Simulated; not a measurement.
# Bi2CaC2O7, PBE: a self-consistent calculation at fixed positions

Program: an electronic-structure code (development build), plane waves with its own PAW datasets. The cell is a crystal's, with a point defect. It was generated, and needn't be a real material.

## Input

Lengths are in Å, energies in eV and positions fractional. Keys for the starting density, mixing and convergence are left out.

```yaml
crystal:
  lattice:
    - [-0.00465, 3.72639, -0.030698]
    - [3.767178, -0.004648, -0.113633]
    - [2.208439, 1.949227, -10.696215]
  atoms:
    - { symbol: Bi, position: [0.687124, 0.693337, 0.616862] }
    - { symbol: Bi, position: [0.307533, 0.306881, 0.385318] }
    - { symbol: Ca, position: [0.506915, 0.496536, 0.998645] }
    - { symbol: C, position: [0.915602, 0.918246, 0.178279] }
    - { symbol: C, position: [0.090072, 0.093109, 0.820093] }
    - { symbol: O, position: [0.745572, 0.248046, 0.509896] }
    - { symbol: O, position: [0.64109, 0.949947, 0.124576] }
    - { symbol: O, position: [0.225145, 0.928629, 0.123054] }
    - { symbol: O, position: [0.352236, 0.069793, 0.877164] }
    - { symbol: O, position: [0.76534, 0.07552, 0.876958] }
    - { symbol: O, position: [0.856589, 0.855476, 0.300787] }
    - { symbol: O, position: [0.147784, 0.145539, 0.701615] }
kpoints:
  mp_grid: { grid: [5, 5, 2], shift: [0.0, 0.5, 0.5] }
magnetization:
  spin_polarized: false
scf:
  occupations: { method: fermi_dirac }
hamiltonian:
  pseudopotentials: { kind: paw }
  xc: pbe
total_charge: 2
basis:
  ecutwfc: 420
```

## Result

- Free energy: -31093.3524 eV per cell, -2591.1127 eV per atom (its zero depends on the PAW datasets)
- Energy extrapolated to zero smearing: -31093.2785 eV per cell
- Valence electrons: 88
- k-points at the start of the run: 25
- Spin: not polarised

Electrons near each atom are the smooth valence density's integral over a sphere (radii in Å: Bi 1.40, Ca 1.40, C 1.06, O 0.95). The spheres may overlap, only waves up to 11 Å⁻¹ are summed, and the values aren't ionic charges.

| Atom | Electrons |
|---|---|
| Bi 1 | 12.55 |
| Bi 2 | 12.46 |
| Ca 3 | 8.45 |
| C 4 | 6.34 |
| C 5 | 6.33 |
| O 6 | 5.66 |
| O 7 | 6.04 |
| O 8 | 6.15 |
| O 9 | 6.07 |
| O 10 | 6.07 |
| O 11 | 5.87 |
| O 12 | 5.94 |

Long-wave Fourier components of the smooth valence density, as its integral over the cell times exp(-iG·r), in electrons:

| h k l | d, Å | Re | Im |
|---|---|---|---|
| 0 0 1 | 10.608 | -1.16 | 0.59 |
| 0 0 2 | 5.304 | 3.70 | -0.53 |
| 0 1 1 | 3.744 | 15.3 | 3.79 |
| 1 0 1 | 3.680 | -8.12 | -5.02 |
| 0 1 0 | 3.666 | 15.4 | -5.85 |
| 1 0 0 | 3.659 | -8.10 | 4.82 |
| 0 0 3 | 3.536 | 2.36 | 0.69 |
| 0 1 2 | 3.409 | 7.39 | -5.35 |
| 1 0 2 | 3.319 | -2.08 | 4.95 |
| 1 0 -1 | 3.274 | -1.65 | -3.93 |
| 0 1 -1 | 3.240 | 6.29 | 4.38 |
| 0 1 3 | 2.904 | -28.4 | 4.67 |
| 1 0 3 | 2.823 | -22.3 | -4.23 |
| 1 0 -2 | 2.777 | -22.0 | 4.20 |

This state isn't known to be the ground state.
